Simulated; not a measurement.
# F6Cr2, PBE with spin-orbit coupling: a self-consistent calculation at fixed positions

Program: an electronic-structure code (development build), plane waves with its own PAW datasets. The cell is a known structure type with other elements put in, at an estimated volume. It was generated, and needn't be a real material.

## Input

Lengths are in Å, energies in eV and positions fractional. Keys for the starting density, mixing and convergence are left out.

```yaml
crystal:
  lattice:
    - [2.238549, -1.601465, -4.048643]
    - [0.0, 2.752407, -4.048643]
    - [3.114766, 1.601465, 4.048643]
  atoms:
    - { symbol: F, position: [0.917, 0.583, 0.75] }
    - { symbol: F, position: [0.25, 0.917, 0.75] }
    - { symbol: F, position: [0.583, 0.25, 0.75] }
    - { symbol: F, position: [0.083, 0.417, 0.25] }
    - { symbol: F, position: [0.75, 0.083, 0.25] }
    - { symbol: F, position: [0.417, 0.75, 0.25] }
    - { symbol: Cr, position: [0.0, 0.0, 0.0], spin: 3, spin_axis: [0.45725, -0.32712, -0.82699] }
    - { symbol: Cr, position: [0.5, 0.5, 0.5], spin: 3, spin_axis: [0.45725, -0.32712, -0.82699] }
kpoints:
  mp_grid: { grid: [5, 5, 4], shift: [0.5, 0.5, 0.0] }
magnetization:
  noncollinear: true
  spin_orbit: true
scf:
  occupations: { method: fermi_dirac }
hamiltonian:
  pseudopotentials: { kind: paw_fr }
  xc: pbe
basis:
  ecutwfc: 420
```

## Result

- Free energy: -11609.9998 eV per cell, -1451.2500 eV per atom (its zero depends on the PAW datasets)
- Energy extrapolated to zero smearing: -11609.9993 eV per cell
- Valence electrons: 70
- k-points at the start of the run: 51
- Spin: spinor wavefunctions
- Total spin moment of the cell: about (2.7, -2.0, -5.0) μB

Electrons near each atom are the smooth valence density's integral over a sphere (radii in Å: F 0.96, Cr 1.40). The spheres may overlap, only waves up to 11 Å⁻¹ are summed, and the values aren't ionic charges. The spin moments are the program's own, under a smooth weight round each atom that overlaps its neighbours', so an atom can show some of a neighbour's spin and they needn't add up to the total.

| Atom | Electrons | Spin moment (x, y, z), μB |
|---|---|---|
| F 1 | 6.70 | 0.12, -0.08, -0.21 |
| F 2 | 6.70 | 0.12, -0.08, -0.21 |
| F 3 | 6.70 | 0.12, -0.08, -0.21 |
| F 4 | 6.70 | 0.12, -0.08, -0.21 |
| F 5 | 6.70 | 0.12, -0.08, -0.21 |
| F 6 | 6.70 | 0.12, -0.08, -0.21 |
| Cr 7 | 13.57 | 1.18, -0.79, -2.22 |
| Cr 8 | 13.57 | 1.23, -0.94, -2.14 |

Long-wave Fourier components of the smooth valence density, as its integral over the cell times exp(-iG·r), in electrons:

| h k l | d, Å | Re | Im |
|---|---|---|---|
| 1 0 -1 | 3.601 | 20.1 | 0.00 |
| 0 1 -1 | 3.601 | 20.1 | 0.00 |
| 1 1 0 | 3.601 | 20.1 | 0.00 |
| 1 0 1 | 2.657 | 17.0 | 0.00 |
| 0 1 1 | 2.657 | 17.0 | 0.00 |
| 1 1 -2 | 2.657 | 17.0 | 0.00 |
| 1 -1 0 | 2.448 | 1.64 | 0.00 |
| 2 1 -1 | 2.448 | 1.64 | 0.00 |
| 1 2 -1 | 2.448 | 1.64 | 0.00 |
| 0 0 2 | 2.273 | -12.0 | 0.00 |
| 1 -1 -1 | 2.155 | -22.3 | 0.00 |
| 2 1 -2 | 2.155 | 22.3 | 0.00 |
| 1 -1 1 | 2.155 | 22.3 | 0.00 |
| 2 1 0 | 2.155 | -22.3 | 0.00 |

This state isn't known to be the ground state.
